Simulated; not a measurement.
# O3Ca3Si, r2SCAN0: a self-consistent calculation at fixed positions

Program: an electronic-structure code (development build), plane waves with its own PAW datasets. The cell is a known structure type with other elements put in, at an estimated volume. It was generated, and needn't be a real material.

## Input

Lengths are in Å, energies in eV and positions fractional. Keys for the starting density, mixing and convergence are left out.

```yaml
crystal:
  lattice:
    - [3.619807, 0.0, 0.0]
    - [0.0, 3.619807, 0.0]
    - [0.0, 0.0, 8.376528]
  atoms:
    - { symbol: O, position: [0.0, 0.0, 0.3354] }
    - { symbol: O, position: [0.0, 0.0, 0.6646] }
    - { symbol: Ca, position: [0.5, 0.5, 0.2778] }
    - { symbol: Ca, position: [0.5, 0.5, 0.7222] }
    - { symbol: O, position: [0.5, 0.5, 0.0] }
    - { symbol: Ca, position: [0.0, 0.0, 0.0] }
    - { symbol: Si, position: [0.0, 0.0, 0.5] }
kpoints:
  mp_grid: { grid: [3, 3, 1], shift: [0, 0, 0] }
magnetization:
  spin_polarized: false
scf:
  occupations: { method: fermi_dirac }
hamiltonian:
  pseudopotentials: { kind: paw }
  xc: r2scan0
basis:
  ecutwfc: 500
```

## Result

The hybrid ran on the mesh above. Its free energy and density were then corrected to a 5×5×2 mesh, by adding the change that an r2SCAN run showed between the two meshes.

- Free energy: -7809.7106 eV per cell, -1115.6729 eV per atom (its zero depends on the PAW datasets)
- Valence electrons: 52
- k-points at the start of the run: 3
- Spin: not polarised

Electrons near each atom are the smooth valence density's integral over a sphere (radii in Å: O 0.95, Ca 1.40, Si 1.40). The spheres may overlap, only waves up to 11 Å⁻¹ are summed, and the values aren't ionic charges.

| Atom | Electrons |
|---|---|
| O 1 | 6.04 |
| O 2 | 6.04 |
| Ca 3 | 8.52 |
| Ca 4 | 8.52 |
| O 5 | 5.65 |
| Ca 6 | 8.47 |
| Si 7 | 7.96 |

Long-wave Fourier components of the smooth valence density, as its integral over the cell times exp(-iG·r), in electrons:

| h k l | d, Å | Re | Im |
|---|---|---|---|
| 0 0 1 | 8.377 | 2.30 | 0.00 |
| 0 0 2 | 4.188 | -3.51 | 0.00 |
| 0 1 0 | 3.620 | -0.13 | 0.00 |
| 1 0 0 | 3.620 | -0.13 | 0.00 |
| 0 1 1 | 3.323 | -2.84 | 0.00 |
| 0 1 -1 | 3.323 | -2.84 | 0.00 |
| 1 0 1 | 3.323 | -2.84 | 0.00 |
| 1 0 -1 | 3.323 | -2.84 | 0.00 |
| 0 0 3 | 2.792 | 22.7 | 0.00 |
| 0 1 2 | 2.739 | 7.22 | 0.00 |
| 0 1 -2 | 2.739 | 7.22 | 0.00 |
| 1 0 2 | 2.739 | 7.22 | 0.00 |
| 1 0 -2 | 2.739 | 7.22 | 0.00 |
| 1 1 0 | 2.560 | 27.3 | 0.00 |

This state isn't known to be the ground state.
